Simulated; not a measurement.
# H2GaEr2, PBE: a self-consistent calculation at fixed positions

Program: an electronic-structure code (development build), plane waves with its own PAW datasets. The cell is a known structure type with other elements put in, then strained and with its atoms displaced. It was generated, and needn't be a real material.

## Input

Lengths are in Å, energies in eV and positions fractional. Keys for the starting density, mixing and convergence are left out.

```yaml
crystal:
  lattice:
    - [2.205323, 4.001836, 0.000514]
    - [-2.201265, 3.999493, -0.048701]
    - [0.053241, -0.030097, 4.877097]
  atoms:
    - { symbol: H, position: [0.33904, 0.318698, 0.104878] }
    - { symbol: H, position: [0.640911, 0.701307, 0.868733] }
    - { symbol: Ga, position: [0.015443, 0.987888, 0.013593] }
    - { symbol: Er, position: [0.343534, 0.328723, 0.456356] }
    - { symbol: Er, position: [0.638842, 0.705547, 0.529379] }
kpoints:
  mp_grid: { grid: [5, 5, 4], shift: [0.0, 0.0, 0.0] }
magnetization:
  spin_polarized: false
scf:
  occupations: { method: fermi_dirac }
  lower_state_search: "off"
hamiltonian:
  pseudopotentials: { kind: paw }
  xc: pbe
basis:
  ecutwfc: 420
```

## Result

- Free energy: -27982.7293 eV per cell, -5596.5459 eV per atom (its zero depends on the PAW datasets)
- Energy extrapolated to zero smearing: -27982.3619 eV per cell
- Valence electrons: 59
- k-points at the start of the run: 51
- Spin: not polarised

Electrons near each atom are the smooth valence density's integral over a sphere (radii in Å: H 0.66, Ga 1.40, Er 1.40). The spheres may overlap, only waves up to 11 Å⁻¹ are summed, and the values aren't ionic charges.

| Atom | Electrons |
|---|---|
| H 1 | 0.69 |
| H 2 | 0.72 |
| Ga 3 | 11.62 |
| Er 4 | 20.55 |
| Er 5 | 20.58 |

Long-wave Fourier components of the smooth valence density, as its integral over the cell times exp(-iG·r), in electrons:

| h k l | d, Å | Re | Im |
|---|---|---|---|
| 0 0 1 | 4.876 | -23.3 | -2.43 |
| 1 1 0 | 4.000 | -8.10 | 0.69 |
| 1 0 0 | 3.861 | -10.9 | -2.17 |
| 0 1 0 | 3.857 | -2.90 | 2.18 |
| 1 1 -1 | 3.111 | 16.8 | -0.18 |
| 1 1 1 | 3.074 | 30.0 | -1.10 |
| 0 1 -1 | 3.063 | 26.4 | -1.20 |
| 1 0 1 | 3.047 | 19.2 | -0.67 |
| 1 0 -1 | 3.007 | 31.6 | 0.14 |
| 0 1 1 | 2.989 | 12.0 | -0.39 |
| 0 0 2 | 2.438 | 30.4 | 0.71 |
| 2 1 0 | 2.283 | 32.3 | -0.75 |
| 1 2 0 | 2.280 | 31.8 | -3.36 |
| 1 -1 0 | 2.203 | 30.2 | 2.44 |

This state isn't known to be the ground state.
